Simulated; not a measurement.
# Mo2Cl4, r2SCAN +U: a self-consistent calculation at fixed positions

Program: an electronic-structure code (development build), plane waves with its own PAW datasets. The cell is a known structure type with other elements put in, at an estimated volume. It was generated, and needn't be a real material.

## Input

Lengths are in Å, energies in eV and positions fractional. Keys for the starting density, mixing and convergence are left out.

```yaml
crystal:
  lattice:
    - [3.67581028, 0.0, 0.0]
    - [0.0, 3.67581028, 0.0]
    - [0.0, 0.0, 10.6002411]
  atoms:
    - { symbol: Mo, position: [0.0, 0.0, 0.0] }
    - { symbol: Mo, position: [0.5, 0.5, 0.5] }
    - { symbol: Cl, position: [0.0, 0.5, 0.125] }
    - { symbol: Cl, position: [0.0, 0.5, 0.625] }
    - { symbol: Cl, position: [0.5, 0.0, 0.375] }
    - { symbol: Cl, position: [0.5, 0.0, 0.875] }
kpoints:
  mp_grid: { grid: [5, 5, 2], shift: [0.0, 0.0, 0.5] }
magnetization:
  spin_polarized: false
scf:
  occupations: { method: fermi_dirac }
  lower_state_search: "off"
hamiltonian:
  pseudopotentials: { kind: paw }
  xc: r2scan
  hubbard:
    projectors: all-electron-ortho-atomic
    sites: [{ species: Mo, l: d, u_eff: 1.24 }]
basis:
  ecutwfc: 500
```

## Result

- Free energy: -14267.3923 eV per cell, -2377.8987 eV per atom (its zero depends on the PAW datasets)
- Energy extrapolated to zero smearing: -14267.3233 eV per cell
- Valence electrons: 56
- k-points at the start of the run: 6
- Spin: not polarised

Electrons near each atom are the smooth valence density's integral over a sphere (radii in Å: Mo 1.40, Cl 1.28). The spheres may overlap, only waves up to 11 Å⁻¹ are summed, and the values aren't ionic charges.

| Atom | Electrons |
|---|---|
| Mo 1 | 12.97 |
| Mo 2 | 12.97 |
| Cl 3 | 6.45 |
| Cl 4 | 6.45 |
| Cl 5 | 6.45 |
| Cl 6 | 6.45 |

Eigenvalues of the Hubbard occupation matrices (for one spin):

- Mo 1 4d: 0.25 0.37 0.37 0.81 0.83
- Mo 2 4d: 0.25 0.37 0.37 0.81 0.83

Long-wave Fourier components of the smooth valence density, as the integral over the cell of the density times exp(-iG·r), in electrons:

| h k l | d, Å | Re | Im |
|---|---|---|---|
| 0 0 2 | 5.300 | 22.5 | 0.00 |
| 0 1 1 | 3.473 | 17.6 | 0.00 |
| 0 1 -1 | 3.473 | 17.6 | 0.00 |
| 1 0 1 | 3.473 | 17.6 | 0.00 |
| 1 0 -1 | 3.473 | 17.6 | 0.00 |
| 0 1 2 | 3.021 | 0.00 | 14.2 |
| 0 1 -2 | 3.021 | 0.00 | -14.2 |
| 1 0 2 | 3.021 | 0.00 | -14.2 |
| 1 0 -2 | 3.021 | 0.00 | 14.2 |
| 0 0 4 | 2.650 | 2.25 | 0.00 |
| 1 1 0 | 2.599 | 2.51 | 0.00 |
| 1 -1 0 | 2.599 | 2.51 | 0.00 |
| 0 1 3 | 2.547 | 12.9 | 0.00 |
| 0 1 -3 | 2.547 | 12.9 | 0.00 |

This state isn't known to be the ground state.
